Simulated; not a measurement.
# MgTm, r2SCAN: a self-consistent calculation at fixed positions

Program: an electronic-structure code (development build), plane waves with its own PAW datasets. The cell is a known structure type with other elements put in, then strained and with its atoms displaced. It was generated, and needn't be a real material.

## Input

Lengths are in Å, energies in eV and positions fractional. Keys for the starting density, mixing and convergence are left out.

```yaml
crystal:
  lattice:
    - [3.559716, 0.007119, 0.073425]
    - [0.007119, 3.663726, 0.014379]
    - [0.073425, 0.014379, 3.612672]
  atoms:
    - { symbol: Mg, position: [0.551911, 0.500027, 0.536212] }
    - { symbol: Tm, position: [0.98778, 0.055534, 0.887332] }
kpoints:
  mp_grid: { grid: [5, 5, 5], shift: [0.0, 0.5, 0.5] }
magnetization:
  spin_polarized: false
scf:
  occupations: { method: fermi_dirac }
  lower_state_search: standard
hamiltonian:
  pseudopotentials: { kind: paw }
  xc: r2scan
basis:
  ecutwfc: 500
```

## Result

- Free energy: -14847.4363 eV per cell, -7423.7181 eV per atom (its zero depends on the PAW datasets)
- Energy extrapolated to zero smearing: -14847.2976 eV per cell
- Valence electrons: 33
- k-points at the start of the run: 63
- Spin: not polarised

Electrons near each atom are the smooth valence density's integral over a sphere (radii in Å: Mg 1.40, Tm 1.40). The spheres may overlap, only waves up to 11 Å⁻¹ are summed, and the values aren't ionic charges.

| Atom | Electrons |
|---|---|
| Mg 1 | 9.16 |
| Tm 2 | 20.97 |

Long-wave Fourier components of the smooth valence density, as its integral over the cell times exp(-iG·r), in electrons:

| h k l | d, Å | Re | Im |
|---|---|---|---|
| 0 1 0 | 3.664 | 8.62 | -5.97 |
| 0 0 1 | 3.610 | 5.64 | 13.0 |
| 1 0 0 | 3.558 | 9.89 | 3.78 |
| 1 0 1 | 2.587 | 15.8 | 6.71 |
| 0 1 1 | 2.582 | 19.9 | 3.57 |
| 0 1 -1 | 2.562 | 13.4 | -11.0 |
| 1 1 0 | 2.557 | 19.9 | -5.91 |
| 1 -1 0 | 2.547 | 19.1 | 3.79 |
| 1 0 -1 | 2.484 | 17.7 | -8.91 |
| 1 1 1 | 2.122 | 6.24 | 8.34 |
| 1 -1 1 | 2.105 | 0.24 | 14.3 |
| 1 -1 -1 | 2.058 | 5.81 | -2.78 |
| 1 1 -1 | 2.053 | 0.94 | -9.43 |
| 0 2 0 | 1.832 | 13.6 | -6.88 |

This state isn't known to be the ground state.
